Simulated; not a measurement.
# F6YCs2K, r2SCAN: a self-consistent calculation at fixed positions

Program: an electronic-structure code (development build), plane waves with its own PAW datasets. The cell is a known structure type with other elements put in, then strained and with its atoms displaced. It was generated, and needn't be a real material.

## Input

Lengths are in Å, energies in eV and positions fractional. Keys for the starting density, mixing and convergence are left out.

```yaml
crystal:
  lattice:
    - [-0.070948, 4.703607, 4.408701]
    - [4.784957, -0.185858, 4.523611]
    - [4.775655, 4.809215, -0.176556]
  atoms:
    - { symbol: F, position: [0.747477, 0.248569, 0.263437] }
    - { symbol: F, position: [0.246385, 0.741443, 0.24597] }
    - { symbol: F, position: [0.255652, 0.743487, 0.756565] }
    - { symbol: F, position: [0.746366, 0.254456, 0.746686] }
    - { symbol: F, position: [0.248443, 0.248123, 0.745226] }
    - { symbol: F, position: [0.745262, 0.745124, 0.254698] }
    - { symbol: "Y", position: [0.004965, 0.997629, 0.003949] }
    - { symbol: Cs, position: [0.246088, 0.254816, 0.252006] }
    - { symbol: Cs, position: [0.758599, 0.747644, 0.753168] }
    - { symbol: K, position: [0.503057, 0.508253, 0.494067] }
kpoints:
  mp_grid: { grid: [4, 3, 3], shift: [0.5, 0.5, 0.5] }
magnetization:
  spin_polarized: false
scf:
  occupations: { method: fermi_dirac }
  lower_state_search: "off"
hamiltonian:
  pseudopotentials: { kind: paw }
  xc: r2scan
basis:
  ecutwfc: 500
```

## Result

- Free energy: -21649.0844 eV per cell, -2164.9084 eV per atom (its zero depends on the PAW datasets)
- Energy extrapolated to zero smearing: -21649.0844 eV per cell
- Valence electrons: 80
- k-points at the start of the run: 18
- Spin: not polarised

Electrons near each atom are the smooth valence density's integral over a sphere (radii in Å: F 0.96, Y 1.40, Cs 1.40, K 1.40). The spheres may overlap, only waves up to 11 Å⁻¹ are summed, and the values aren't ionic charges.

| Atom | Electrons |
|---|---|
| F 1 | 6.70 |
| F 2 | 6.71 |
| F 3 | 6.70 |
| F 4 | 6.69 |
| F 5 | 6.72 |
| F 6 | 6.73 |
| Y 7 | 8.60 |
| Cs 8 | 6.67 |
| Cs 9 | 6.67 |
| K 10 | 8.09 |

Long-wave Fourier components of the smooth valence density, as its integral over the cell times exp(-iG·r), in electrons:

| h k l | d, Å | Re | Im |
|---|---|---|---|
| 0 1 0 | 5.584 | -0.39 | 0.47 |
| 0 0 1 | 5.575 | 0.16 | -0.44 |
| 1 0 0 | 5.403 | 0.74 | -0.09 |
| 1 1 1 | 5.297 | 1.03 | 0.00 |
| 1 0 1 | 4.842 | 16.4 | -1.25 |
| 0 1 1 | 4.815 | 16.4 | 1.35 |
| 1 1 0 | 4.548 | 16.3 | -0.22 |
| 1 -1 0 | 3.444 | 7.35 | 0.14 |
| 0 1 -1 | 3.423 | 7.18 | 0.72 |
| 1 1 2 | 3.385 | 7.17 | 0.06 |
| 1 0 -1 | 3.329 | 6.85 | -1.19 |
| 1 2 1 | 3.283 | 6.54 | -0.57 |
| 2 1 1 | 3.216 | 6.31 | -3.37 |
| 1 -1 1 | 2.964 | 0.35 | -0.71 |

This state isn't known to be the ground state.
